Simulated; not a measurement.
# Si4Gd4Co2, PBE: a self-consistent calculation at fixed positions

Program: an electronic-structure code (development build), plane waves with its own PAW datasets. The cell is disordered. It was generated, and needn't be a real material.

## Input

Lengths are in Å, energies in eV and positions fractional. Keys for the starting density, mixing and convergence are left out.

```yaml
crystal:
  lattice:
    - [4.982084, -0.416363, -0.40279]
    - [0.588115, 6.870916, -0.241504]
    - [-1.191077, -0.076782, 5.83306]
  atoms:
    - { symbol: Si, position: [0.579637, 0.878562, 0.965847] }
    - { symbol: Si, position: [0.835294, 0.08547, 0.246437] }
    - { symbol: Gd, position: [0.086191, 0.015269, 0.705226] }
    - { symbol: Gd, position: [0.175545, 0.431619, 0.503847] }
    - { symbol: Gd, position: [0.486853, 0.848726, 0.399295] }
    - { symbol: Gd, position: [0.787055, 0.396223, 0.859249] }
    - { symbol: Co, position: [0.271418, 0.629681, 0.971112] }
    - { symbol: Co, position: [0.608867, 0.466258, 0.266331] }
    - { symbol: Si, position: [0.940465, 0.7384, 0.25579] }
    - { symbol: Si, position: [0.23088, 0.155463, 0.162905] }
kpoints:
  mp_grid: { grid: [4, 3, 3], shift: [0.0, 0.5, 0.5] }
magnetization:
  spin_polarized: false
scf:
  occupations: { method: fermi_dirac }
  lower_state_search: "off"
hamiltonian:
  pseudopotentials: { kind: paw }
  xc: pbe
basis:
  ecutwfc: 420
```

## Result

- Free energy: -50096.5310 eV per cell, -5009.6531 eV per atom (its zero depends on the PAW datasets)
- Energy extrapolated to zero smearing: -50095.0198 eV per cell
- Valence electrons: 122
- k-points at the start of the run: 19
- Spin: not polarised

Electrons near each atom are the smooth valence density's integral over a sphere (radii in Å: Si 1.40, Gd 1.40, Co 1.39). The spheres may overlap, only waves up to 11 Å⁻¹ are summed, and the values aren't ionic charges.

| Atom | Electrons |
|---|---|
| Si 1 | 3.66 |
| Si 2 | 3.78 |
| Gd 3 | 16.08 |
| Gd 4 | 16.06 |
| Gd 5 | 16.18 |
| Gd 6 | 15.92 |
| Co 7 | 16.61 |
| Co 8 | 16.59 |
| Si 9 | 3.63 |
| Si 10 | 3.52 |

Long-wave Fourier components of the smooth valence density, as its integral over the cell times exp(-iG·r), in electrons:

| h k l | d, Å | Re | Im |
|---|---|---|---|
| 0 1 0 | 6.885 | -22.0 | 4.55 |
| 0 0 1 | 5.710 | -4.01 | -2.69 |
| 1 0 0 | 4.820 | -4.21 | -11.1 |
| 0 1 -1 | 4.544 | -19.4 | -6.52 |
| 1 0 -1 | 4.319 | -7.64 | -20.9 |
| 0 1 1 | 4.260 | -2.37 | 12.7 |
| 1 -1 0 | 3.974 | -5.55 | 10.0 |
| 1 1 0 | 3.924 | 20.5 | -19.7 |
| 1 1 -1 | 3.722 | 19.7 | -3.52 |
| 1 -1 -1 | 3.599 | -13.9 | -5.93 |
| 0 2 0 | 3.443 | 28.7 | 19.7 |
| 1 0 1 | 3.265 | 8.89 | 31.0 |
| 0 2 -1 | 3.037 | -12.3 | -25.2 |
| 1 -1 1 | 3.005 | -8.41 | -12.1 |

This state isn't known to be the ground state.
